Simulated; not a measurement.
# Sb13Rh, a composed functional: a self-consistent calculation at fixed positions

Program: an electronic-structure code (development build), plane waves with its own PAW datasets. The cell is a known structure type with other elements put in, at an estimated volume. It was generated, and needn't be a real material.

## Input

Lengths are in Å, energies in eV and positions fractional. Keys for the starting density, mixing and convergence are left out.

```yaml
crystal:
  lattice:
    - [4.535311, 4.663334, 4.949001]
    - [4.535311, -4.663334, 4.949001]
    - [3.699636, 0.0, -4.949001]
  atoms:
    - { symbol: Sb, position: [0.3755, 0.7805, 0.322] }
    - { symbol: Sb, position: [0.2195, 0.6245, 0.678] }
    - { symbol: Sb, position: [0.6245, 0.2195, 0.678] }
    - { symbol: Sb, position: [0.7805, 0.3755, 0.322] }
    - { symbol: Rh, position: [0.0, 0.0, 0.5] }
    - { symbol: Sb, position: [0.353, 0.0, 0.8] }
    - { symbol: Sb, position: [0.0, 0.647, 0.2] }
    - { symbol: Sb, position: [0.647, 0.0, 0.2] }
    - { symbol: Sb, position: [0.0, 0.353, 0.8] }
    - { symbol: Sb, position: [0.219, 0.219, 0.361] }
    - { symbol: Sb, position: [0.781, 0.781, 0.639] }
    - { symbol: Sb, position: [0.611, 0.611, 0.93] }
    - { symbol: Sb, position: [0.389, 0.389, 0.07] }
    - { symbol: Sb, position: [0.0, 0.0, 0.0] }
kpoints:
  mp_grid: { grid: [3, 3, 3], shift: [0.0, 0.0, 0.0] }
magnetization:
  spin_polarized: false
scf:
  occupations: { method: fermi_dirac }
  lower_state_search: "off"
hamiltonian:
  pseudopotentials: { kind: paw }
  xc: { exchange: { rpbe: 0.38, b88: 0.62 }, correlation: pbesol }
basis:
  ecutwfc: 420
```

## Result

- Free energy: -91054.3211 eV per cell, -6503.8801 eV per atom (its zero depends on the PAW datasets)
- Energy extrapolated to zero smearing: -91054.1393 eV per cell
- Valence electrons: 212
- k-points at the start of the run: 10
- Spin: not polarised

Electrons near each atom are the smooth valence density's integral over a sphere (radii in Å: Sb 1.40, Rh 1.40). The spheres may overlap, only waves up to 11 Å⁻¹ are summed, and the values aren't ionic charges.

| Atom | Electrons |
|---|---|
| Sb 1 | 12.94 |
| Sb 2 | 12.94 |
| Sb 3 | 12.94 |
| Sb 4 | 12.94 |
| Rh 5 | 15.98 |
| Sb 6 | 12.96 |
| Sb 7 | 12.96 |
| Sb 8 | 12.96 |
| Sb 9 | 12.96 |
| Sb 10 | 12.93 |
| Sb 11 | 12.93 |
| Sb 12 | 13.01 |
| Sb 13 | 13.01 |
| Sb 14 | 12.93 |

Long-wave Fourier components of the smooth valence density, as its integral over the cell times exp(-iG·r), in electrons:

| h k l | d, Å | Re | Im |
|---|---|---|---|
| 1 0 0 | 7.615 | 10.4 | 0.00 |
| 0 1 0 | 7.615 | 10.4 | 0.00 |
| 1 1 0 | 6.596 | 6.35 | 0.00 |
| 0 0 1 | 6.071 | -2.13 | 0.00 |
| 0 1 -1 | 5.017 | -13.1 | 0.00 |
| 1 0 -1 | 5.017 | -13.1 | 0.00 |
| 1 1 -1 | 4.949 | -8.39 | 0.00 |
| 1 -1 0 | 4.663 | 5.54 | 0.00 |
| 0 1 1 | 4.517 | -13.4 | 0.00 |
| 1 0 1 | 4.517 | -13.4 | 0.00 |
| 1 1 1 | 4.103 | -1.27 | 0.00 |
| 1 2 0 | 3.977 | 2.49 | 0.00 |
| 2 1 0 | 3.977 | 2.49 | 0.00 |
| 2 0 0 | 3.808 | 3.36 | 0.00 |

This state isn't known to be the ground state.
